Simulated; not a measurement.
# Os2Si2La, PBE0: a self-consistent calculation at fixed positions

Program: an electronic-structure code (development build), plane waves with its own PAW datasets. The cell is strained, with displaced atoms. It was generated, and needn't be a real material.

## Input

Lengths are in Å, energies in eV and positions fractional. Keys for the starting density, mixing and convergence are left out.

```yaml
crystal:
  lattice:
    - [0.007887, 4.238175, 0.017984]
    - [4.227463, 0.007887, -0.00953]
    - [2.129091, 2.101489, -5.047244]
  atoms:
    - { symbol: Os, position: [0.754352, 0.256064, 0.498981] }
    - { symbol: Os, position: [0.259936, 0.745711, 0.505151] }
    - { symbol: Si, position: [0.368316, 0.374193, 0.249342] }
    - { symbol: Si, position: [0.617687, 0.623357, 0.754164] }
    - { symbol: La, position: [0.98789, 0.000769, 1.8e-05] }
kpoints:
  mp_grid: { grid: [3, 3, 2], shift: [0, 0, 0] }
magnetization:
  spin_polarized: false
scf:
  occupations: { method: gaussian, width: 0.2609 }
hamiltonian:
  pseudopotentials: { kind: paw }
  xc: pbe0
basis:
  ecutwfc: 420
```

## Result

The hybrid ran on the mesh above. Its free energy and density were then corrected to a 5×5×4 mesh, by adding the change that a PBE run showed between the two meshes.

- Free energy: -30296.3388 eV per cell, -6059.2678 eV per atom (its zero depends on the PAW datasets)
- Valence electrons: 51
- k-points at the start of the run: 10
- Spin: not polarised

Electrons near each atom are the smooth valence density's integral over a sphere (radii in Å: Os 1.40, Si 1.40, La 1.40). The spheres may overlap, only waves up to 11 Å⁻¹ are summed, and the values aren't ionic charges.

| Atom | Electrons |
|---|---|
| Os 1 | 14.97 |
| Os 2 | 14.97 |
| Si 3 | 3.85 |
| Si 4 | 3.87 |
| La 5 | 8.20 |

Long-wave Fourier components of the smooth valence density, as its integral over the cell times exp(-iG·r), in electrons:

| h k l | d, Å | Re | Im |
|---|---|---|---|
| 0 0 1 | 5.051 | -18.6 | 0.34 |
| 1 0 0 | 3.920 | 2.73 | 0.35 |
| 0 1 1 | 3.906 | 3.39 | -0.02 |
| 1 0 1 | 3.896 | 3.92 | 0.31 |
| 0 1 0 | 3.893 | 2.38 | -0.04 |
| 1 1 1 | 2.999 | -12.1 | 1.56 |
| 1 -1 0 | 2.987 | -12.0 | 1.13 |
| 1 0 -1 | 2.647 | 4.05 | 0.29 |
| 0 1 2 | 2.640 | 4.14 | -0.03 |
| 0 1 -1 | 2.628 | 4.82 | 0.01 |
| 1 0 2 | 2.626 | 3.10 | 0.32 |
| 1 -1 -1 | 2.582 | 18.1 | -0.17 |
| 1 1 0 | 2.582 | 18.1 | -0.58 |
| 1 1 2 | 2.575 | 18.0 | -0.97 |

This state isn't known to be the ground state.
